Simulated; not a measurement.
# Fe2C2O6, PBE +U: a self-consistent calculation at fixed positions

Program: an electronic-structure code (development build), plane waves with its own PAW datasets. The cell matches entry 5000036 of the Crystallography Open Database, at 0.986 times its volume per atom.

## Input

Lengths are in Å, energies in eV and positions fractional. Keys for the starting density, mixing and convergence are left out.

```yaml
crystal:
  lattice:
    - [2.33465293, 1.34791423, 5.1021691]
    - [-2.33465293, 1.34791423, 5.1021691]
    - [0.0, -2.69582845, 5.1021691]
  atoms:
    - { symbol: Fe, position: [0.0, 0.0, 0.0], spin: 4.0 }
    - { symbol: Fe, position: [0.5, 0.5, 0.5], spin: -4.0 }
    - { symbol: C, position: [0.25, 0.25, 0.25], spin: 0.0 }
    - { symbol: C, position: [0.75, 0.75, 0.75], spin: 0.0 }
    - { symbol: O, position: [0.52427, 0.97573, 0.25], spin: 0.0 }
    - { symbol: O, position: [0.25, 0.52427, 0.97573], spin: 0.0 }
    - { symbol: O, position: [0.97573, 0.25, 0.52427], spin: 0.0 }
    - { symbol: O, position: [0.47573, 0.02427, 0.75], spin: 0.0 }
    - { symbol: O, position: [0.75, 0.47573, 0.02427], spin: 0.0 }
    - { symbol: O, position: [0.02427, 0.75, 0.47573], spin: 0.0 }
kpoints:
  mp_grid: { grid: [5, 5, 5], shift: [0.0, 0.0, 0.0] }
magnetization:
  spin_polarized: true
scf:
  occupations: { method: fermi_dirac }
hamiltonian:
  pseudopotentials: { kind: paw }
  xc: pbe
  hubbard:
    projectors: all-electron-ortho-atomic
    sites: [{ species: Fe, l: d, u_eff: 6.33 }]
basis:
  ecutwfc: 420
```

## Result

- Free energy: -12862.4741 eV per cell, -1286.2474 eV per atom (its zero depends on the PAW datasets)
- Energy extrapolated to zero smearing: -12862.4741 eV per cell
- Valence electrons: 76
- k-points at the start of the run: 63 (the crystal's symmetry wasn't imposed)
- Spin: collinear
- Total spin moment of the cell: about 0.0 μB

Electrons near each atom are the smooth valence density's integral over a sphere (radii in Å: Fe 1.40, C 1.06, O 0.95). The spheres may overlap, only waves up to 11 Å⁻¹ are summed, and the values aren't ionic charges. The spin moments are the program's own, from other spheres that don't overlap.

| Atom | Electrons | Spin moment, μB |
|---|---|---|
| Fe 1 | 15.28 | 3.50 |
| Fe 2 | 15.28 | -3.50 |
| C 3 | 6.03 | 0.00 |
| C 4 | 6.03 | 0.00 |
| O 5 | 6.01 | 0.00 |
| O 6 | 6.01 | 0.00 |
| O 7 | 6.01 | 0.00 |
| O 8 | 6.01 | 0.00 |
| O 9 | 6.01 | 0.00 |
| O 10 | 6.01 | 0.00 |

Long-wave Fourier components of the smooth valence density, as its integral over the cell times exp(-iG·r), in electrons:

| h k l | d, Å | Re | Im |
|---|---|---|---|
| 0 0 1 | 3.910 | -0.03 | 0.00 |
| 0 1 0 | 3.910 | 0.03 | 0.00 |
| 1 1 0 | 3.575 | 13.0 | 0.00 |
| 0 1 1 | 3.575 | 12.9 | 0.00 |
| 1 0 1 | 3.575 | 13.0 | 0.00 |
| 1 1 2 | 2.779 | 31.2 | 0.00 |
| 1 2 1 | 2.779 | 31.2 | 0.00 |
| 2 1 1 | 2.779 | 31.2 | 0.00 |
| 2 2 2 | 2.551 | -6.59 | 0.00 |
| 2 2 1 | 2.441 | 0.18 | 0.00 |
| 2 1 2 | 2.441 | -0.18 | 0.00 |
| 0 1 -1 | 2.335 | 12.9 | 0.00 |
| 1 0 -1 | 2.335 | 12.8 | 0.00 |
| 1 -1 0 | 2.335 | 12.8 | 0.00 |

This state isn't known to be the ground state.
